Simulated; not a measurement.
# NiSnAg2Cu4, a composed functional: a self-consistent calculation at fixed positions

Program: an electronic-structure code (development build), plane waves with its own PAW datasets. The cell is a known structure type with other elements put in, at an estimated volume. It was generated, and needn't be a real material.

## Input

Lengths are in Å, energies in eV and positions fractional. Keys for the starting density, mixing and convergence are left out.

```yaml
crystal:
  lattice:
    - [0.0, 5.304332, 0.0]
    - [5.304332, 0.0, 0.0]
    - [2.652166, 2.652166, -5.064066]
  atoms:
    - { symbol: Ni, position: [0.0, 0.0, 0.0] }
    - { symbol: Sn, position: [0.5, 0.5, 0.0] }
    - { symbol: Ag, position: [0.25, 0.75, 0.5] }
    - { symbol: Ag, position: [0.75, 0.25, 0.5] }
    - { symbol: Cu, position: [0.377, 0.377, 0.736] }
    - { symbol: Cu, position: [0.623, 0.113, 0.264] }
    - { symbol: Cu, position: [0.887, 0.887, 0.736] }
    - { symbol: Cu, position: [0.113, 0.623, 0.264] }
kpoints:
  mp_grid: { grid: [4, 4, 4], shift: [0.0, 0.0, 0.0] }
magnetization:
  spin_polarized: false
scf:
  occupations: { method: fermi_dirac, width: 0.046 }
  lower_state_search: "off"
hamiltonian:
  pseudopotentials: { kind: paw }
  xc: { exchange: rpbe, correlation: vwn5 }
basis:
  ecutwfc: 420
```

## Result

- Free energy: -53911.5494 eV per cell, -6738.9437 eV per atom (its zero depends on the PAW datasets)
- Energy extrapolated to zero smearing: -53911.5355 eV per cell
- Valence electrons: 146
- k-points at the start of the run: 13
- Spin: not polarised

Electrons near each atom are the smooth valence density's integral over a sphere (radii in Å: Ni 1.38, Sn 1.40, Ag 1.40, Cu 1.40). The spheres may overlap, only waves up to 11 Å⁻¹ are summed, and the values aren't ionic charges.

| Atom | Electrons |
|---|---|
| Ni 1 | 17.59 |
| Sn 2 | 12.59 |
| Ag 3 | 18.59 |
| Ag 4 | 18.59 |
| Cu 5 | 19.14 |
| Cu 6 | 19.14 |
| Cu 7 | 19.14 |
| Cu 8 | 19.14 |

Long-wave Fourier components of the smooth valence density, as its integral over the cell times exp(-iG·r), in electrons:

| h k l | d, Å | Re | Im |
|---|---|---|---|
| 0 0 1 | 5.064 | -11.1 | 0.00 |
| 0 1 0 | 4.699 | 6.47 | 0.00 |
| 0 1 1 | 4.699 | 6.47 | 0.00 |
| 1 0 0 | 4.699 | 6.47 | 0.00 |
| 1 0 1 | 4.699 | 6.47 | 0.00 |
| 1 1 1 | 3.751 | -4.31 | 0.00 |
| 1 -1 0 | 3.751 | -4.31 | 0.00 |
| 1 1 0 | 3.014 | 47.2 | 58.2 |
| 1 1 2 | 3.014 | 47.2 | -58.2 |
| 1 -1 1 | 3.014 | 47.2 | 58.2 |
| 1 -1 -1 | 3.014 | 47.2 | -58.2 |
| 0 1 2 | 2.848 | 4.14 | 0.00 |
| 0 1 -1 | 2.848 | 4.14 | 0.00 |
| 1 0 2 | 2.848 | 4.14 | 0.00 |

This state isn't known to be the ground state.
